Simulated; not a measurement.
# Eu2O4Ta, r2SCAN: a self-consistent calculation at fixed positions

Program: an electronic-structure code (development build), plane waves with its own PAW datasets. The cell is a known structure type with other elements put in, at an estimated volume. It was generated, and needn't be a real material.

## Input

Lengths are in Å, energies in eV and positions fractional. Keys for the starting density, mixing and convergence are left out.

```yaml
crystal:
  lattice:
    - [0.0, 3.937113, 0.0]
    - [3.937113, 0.0, 0.0]
    - [1.968557, 1.968557, -6.283695]
  atoms:
    - { symbol: Eu, position: [0.356, 0.356, 0.288] }
    - { symbol: Eu, position: [0.644, 0.644, 0.712] }
    - { symbol: O, position: [0.5, 0.0, 0.0] }
    - { symbol: O, position: [0.0, 0.5, 0.0] }
    - { symbol: Ta, position: [0.0, 0.0, 0.0] }
    - { symbol: O, position: [0.166, 0.166, 0.668] }
    - { symbol: O, position: [0.834, 0.834, 0.332] }
kpoints:
  mp_grid: { grid: [5, 5, 3], shift: [0.5, 0.5, 0.5] }
magnetization:
  spin_polarized: false
scf:
  occupations: { method: fermi_dirac }
hamiltonian:
  pseudopotentials: { kind: paw }
  xc: r2scan
basis:
  ecutwfc: 500
```

## Result

- Free energy: -29774.8461 eV per cell, -4253.5494 eV per atom (its zero depends on the PAW datasets)
- Energy extrapolated to zero smearing: -29774.6700 eV per cell
- Valence electrons: 71
- k-points at the start of the run: 38 (the crystal's symmetry wasn't imposed)
- Spin: not polarised

Electrons near each atom are the smooth valence density's integral over a sphere (radii in Å: Eu 1.40, O 0.95, Ta 1.40). The spheres may overlap, only waves up to 11 Å⁻¹ are summed, and the values aren't ionic charges.

| Atom | Electrons |
|---|---|
| Eu 1 | 14.82 |
| Eu 2 | 14.82 |
| O 3 | 5.88 |
| O 4 | 5.88 |
| Ta 5 | 12.10 |
| O 6 | 5.69 |
| O 7 | 5.69 |

Long-wave Fourier components of the smooth valence density, as its integral over the cell times exp(-iG·r), in electrons:

| h k l | d, Å | Re | Im |
|---|---|---|---|
| 0 0 1 | 6.284 | 9.65 | 0.00 |
| 0 1 1 | 3.757 | -1.02 | 0.00 |
| 1 0 1 | 3.757 | -1.02 | 0.00 |
| 0 1 0 | 3.757 | -1.01 | 0.00 |
| 1 0 0 | 3.757 | -1.01 | 0.00 |
| 0 0 2 | 3.142 | -6.64 | 0.00 |
| 0 1 2 | 2.869 | 14.4 | 0.00 |
| 1 0 2 | 2.869 | 14.4 | 0.00 |
| 0 1 -1 | 2.869 | 14.4 | 0.00 |
| 1 0 -1 | 2.869 | 14.4 | 0.00 |
| 1 -1 0 | 2.784 | 24.2 | 0.00 |
| 1 1 1 | 2.784 | 24.2 | 0.00 |
| 1 1 2 | 2.545 | -10.6 | 0.00 |
| 1 -1 1 | 2.545 | -10.6 | 0.00 |

This state isn't known to be the ground state.
